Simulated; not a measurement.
# La2O2S, a composed functional: a self-consistent calculation at fixed positions

Program: an electronic-structure code (development build), plane waves with its own PAW datasets. The cell is a known structure type with other elements put in, at an estimated volume. It was generated, and needn't be a real material.

## Input

Lengths are in Å, energies in eV and positions fractional. Keys for the starting density, mixing and convergence are left out.

```yaml
crystal:
  lattice:
    - [2.011853, 3.484628, 0.0]
    - [-2.011853, 3.484628, 0.0]
    - [0.0, 0.0, 7.042968]
  atoms:
    - { symbol: La, position: [0.3333, 0.3334, 0.29] }
    - { symbol: La, position: [0.6667, 0.6666, 0.71] }
    - { symbol: O, position: [0.3333, 0.3334, 0.62] }
    - { symbol: O, position: [0.6667, 0.6666, 0.38] }
    - { symbol: S, position: [0.0, 0.0, 0.0] }
kpoints:
  mp_grid: { grid: [3, 3, 2], shift: [0, 0, 0] }
magnetization:
  spin_polarized: false
scf:
  occupations: { method: fermi_dirac }
hamiltonian:
  pseudopotentials: { kind: paw }
  xc: { preset: r2scan0, exx: 0.193 }
basis:
  ecutwfc: 500
```

## Result

The hybrid ran on the mesh above. Its free energy and density were then corrected to a 5×5×3 mesh, by adding the change that an r2SCAN run showed between the two meshes.

- Free energy: -14583.5316 eV per cell, -2916.7063 eV per atom (its zero depends on the PAW datasets)
- Valence electrons: 40
- k-points at the start of the run: 8
- Spin: not polarised

Electrons near each atom are the smooth valence density's integral over a sphere (radii in Å: La 1.40, O 0.95, S 1.32). The spheres may overlap, only waves up to 11 Å⁻¹ are summed, and the values aren't ionic charges.

| Atom | Electrons |
|---|---|
| La 1 | 8.20 |
| La 2 | 8.20 |
| O 3 | 5.77 |
| O 4 | 5.77 |
| S 5 | 5.40 |

Long-wave Fourier components of the smooth valence density, as its integral over the cell times exp(-iG·r), in electrons:

| h k l | d, Å | Re | Im |
|---|---|---|---|
| 0 0 1 | 7.043 | -7.46 | 0.00 |
| 0 0 2 | 3.522 | -4.79 | 0.00 |
| 0 1 0 | 3.485 | -6.74 | 0.00 |
| 1 0 0 | 3.485 | -6.73 | 0.00 |
| 1 1 0 | 3.485 | -6.73 | 0.00 |
| 0 1 1 | 3.123 | 5.93 | 0.00 |
| 0 1 -1 | 3.123 | 9.07 | 0.00 |
| 1 0 1 | 3.123 | 5.93 | 0.00 |
| 1 0 -1 | 3.123 | 9.06 | 0.00 |
| 1 1 1 | 3.123 | 9.06 | 0.00 |
| 1 1 -1 | 3.123 | 5.93 | 0.00 |
| 0 1 2 | 2.477 | -0.65 | 0.00 |
| 0 1 -2 | 2.477 | 8.39 | 0.00 |
| 1 0 2 | 2.477 | -0.66 | 0.00 |

This state isn't known to be the ground state.
